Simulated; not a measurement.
# B4Te10Si2, a composed functional: a self-consistent calculation at fixed positions

Program: an electronic-structure code (development build), plane waves with its own PAW datasets. The cell is a known structure type with other elements put in, at an estimated volume. It was generated, and needn't be a real material.

## Input

Lengths are in Å, energies in eV and positions fractional. Keys for the starting density, mixing and convergence are left out.

```yaml
crystal:
  lattice:
    - [0.0, 7.278135, 0.0]
    - [7.278135, 0.0, 0.0]
    - [3.639067, 3.639067, -6.758268]
  atoms:
    - { symbol: B, position: [0.875, 0.375, 0.0] }
    - { symbol: B, position: [0.375, 0.125, 0.0] }
    - { symbol: B, position: [0.125, 0.625, 0.0] }
    - { symbol: B, position: [0.625, 0.875, 0.0] }
    - { symbol: Te, position: [0.0, 0.0, 0.0] }
    - { symbol: Te, position: [0.5, 0.5, 0.0] }
    - { symbol: Te, position: [0.803, 0.303, 0.714] }
    - { symbol: Te, position: [0.303, 0.483, 0.714] }
    - { symbol: Te, position: [0.483, 0.983, 0.714] }
    - { symbol: Te, position: [0.983, 0.803, 0.714] }
    - { symbol: Te, position: [0.697, 0.517, 0.286] }
    - { symbol: Te, position: [0.197, 0.697, 0.286] }
    - { symbol: Te, position: [0.017, 0.197, 0.286] }
    - { symbol: Te, position: [0.517, 0.017, 0.286] }
    - { symbol: Si, position: [0.25, 0.25, 0.5] }
    - { symbol: Si, position: [0.75, 0.75, 0.5] }
kpoints:
  mp_grid: { grid: [3, 3, 3], shift: [0.0, 0.0, 0.5] }
magnetization:
  spin_polarized: false
scf:
  occupations: { method: fermi_dirac }
  lower_state_search: "off"
hamiltonian:
  pseudopotentials: { kind: paw }
  xc: { exchange: { rpw86: 0.27, rpbe: 0.73 }, correlation: lyp }
basis:
  ecutwfc: 420
```

## Result

- Free energy: -71854.9859 eV per cell, -4490.9366 eV per atom (its zero depends on the PAW datasets)
- Energy extrapolated to zero smearing: -71854.7844 eV per cell
- Valence electrons: 180
- k-points at the start of the run: 6
- Spin: not polarised

Electrons near each atom are the smooth valence density's integral over a sphere (radii in Å: B 1.15, Te 1.40, Si 1.40). The spheres may overlap, only waves up to 11 Å⁻¹ are summed, and the values aren't ionic charges.

| Atom | Electrons |
|---|---|
| B 1 | 2.21 |
| B 2 | 2.21 |
| B 3 | 2.21 |
| B 4 | 2.21 |
| Te 5 | 13.94 |
| Te 6 | 13.94 |
| Te 7 | 13.99 |
| Te 8 | 13.99 |
| Te 9 | 13.99 |
| Te 10 | 13.99 |
| Te 11 | 13.99 |
| Te 12 | 13.99 |
| Te 13 | 13.99 |
| Te 14 | 13.99 |
| Si 15 | 2.88 |
| Si 16 | 2.88 |

Long-wave Fourier components of the smooth valence density, as its integral over the cell times exp(-iG·r), in electrons:

| h k l | d, Å | Re | Im |
|---|---|---|---|
| 0 0 1 | 6.758 | 6.85 | 0.00 |
| 1 1 1 | 5.146 | -3.34 | 0.00 |
| 1 -1 0 | 5.146 | -3.34 | 0.00 |
| 1 1 0 | 4.094 | 21.6 | 0.00 |
| 1 1 2 | 4.094 | 21.6 | 0.00 |
| 1 -1 1 | 4.094 | 21.6 | 0.00 |
| 1 -1 -1 | 4.094 | 21.6 | 0.00 |
| 0 2 1 | 3.639 | -12.1 | 0.00 |
| 2 0 1 | 3.639 | -12.1 | 0.00 |
| 0 0 2 | 3.379 | -44.7 | 0.00 |
| 0 2 0 | 3.204 | 24.7 | 0.00 |
| 0 2 2 | 3.204 | 24.7 | 0.00 |
| 2 0 0 | 3.204 | 24.7 | 0.00 |
| 2 0 2 | 3.204 | 24.7 | 0.00 |

This state isn't known to be the ground state.
